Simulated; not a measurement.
# HoAs, PBE: a self-consistent calculation at fixed positions

Program: an electronic-structure code (development build), plane waves with its own PAW datasets. The cell is a known structure type with other elements put in, at an estimated volume. It was generated, and needn't be a real material.

## Input

Lengths are in Å, energies in eV and positions fractional. Keys for the starting density, mixing and convergence are left out.

```yaml
crystal:
  lattice:
    - [0.0, 2.917835, 2.917835]
    - [2.917835, 0.0, 2.917835]
    - [2.917835, 2.917835, 0.0]
  atoms:
    - { symbol: Ho, position: [0.5, 0.5, 0.5] }
    - { symbol: As, position: [0.0, 0.0, 0.0] }
kpoints:
  mp_grid: { grid: [5, 5, 5], shift: [0.0, 0.0, 0.0] }
magnetization:
  spin_polarized: false
scf:
  occupations: { method: fermi_dirac }
  lower_state_search: "off"
hamiltonian:
  pseudopotentials: { kind: paw }
  xc: pbe
basis:
  ecutwfc: 420
```

## Result

- Free energy: -16175.7342 eV per cell, -8087.8671 eV per atom (its zero depends on the PAW datasets)
- Energy extrapolated to zero smearing: -16175.4006 eV per cell
- Valence electrons: 36
- k-points at the start of the run: 10
- Spin: not polarised

Electrons near each atom are the smooth valence density's integral over a sphere (radii in Å: Ho 1.40, As 1.40). The spheres may overlap, only waves up to 11 Å⁻¹ are summed, and the values aren't ionic charges.

| Atom | Electrons |
|---|---|
| Ho 1 | 18.93 |
| As 2 | 14.18 |

Long-wave Fourier components of the smooth valence density, as its integral over the cell times exp(-iG·r), in electrons:

| h k l | d, Å | Re | Im |
|---|---|---|---|
| 0 0 1 | 3.369 | -3.70 | 0.00 |
| 0 1 0 | 3.369 | -3.70 | 0.00 |
| 1 0 0 | 3.369 | -3.70 | 0.00 |
| 1 1 1 | 3.369 | -3.70 | 0.00 |
| 0 1 1 | 2.918 | 23.2 | 0.00 |
| 1 0 1 | 2.918 | 23.2 | 0.00 |
| 1 1 0 | 2.918 | 23.2 | 0.00 |
| 0 1 -1 | 2.063 | 17.1 | 0.00 |
| 1 0 -1 | 2.063 | 17.1 | 0.00 |
| 1 1 2 | 2.063 | 17.1 | 0.00 |
| 1 2 1 | 2.063 | 17.1 | 0.00 |
| 1 -1 0 | 2.063 | 17.1 | 0.00 |
| 2 1 1 | 2.063 | 17.1 | 0.00 |
| 0 1 2 | 1.760 | -1.77 | 0.00 |

This state isn't known to be the ground state.
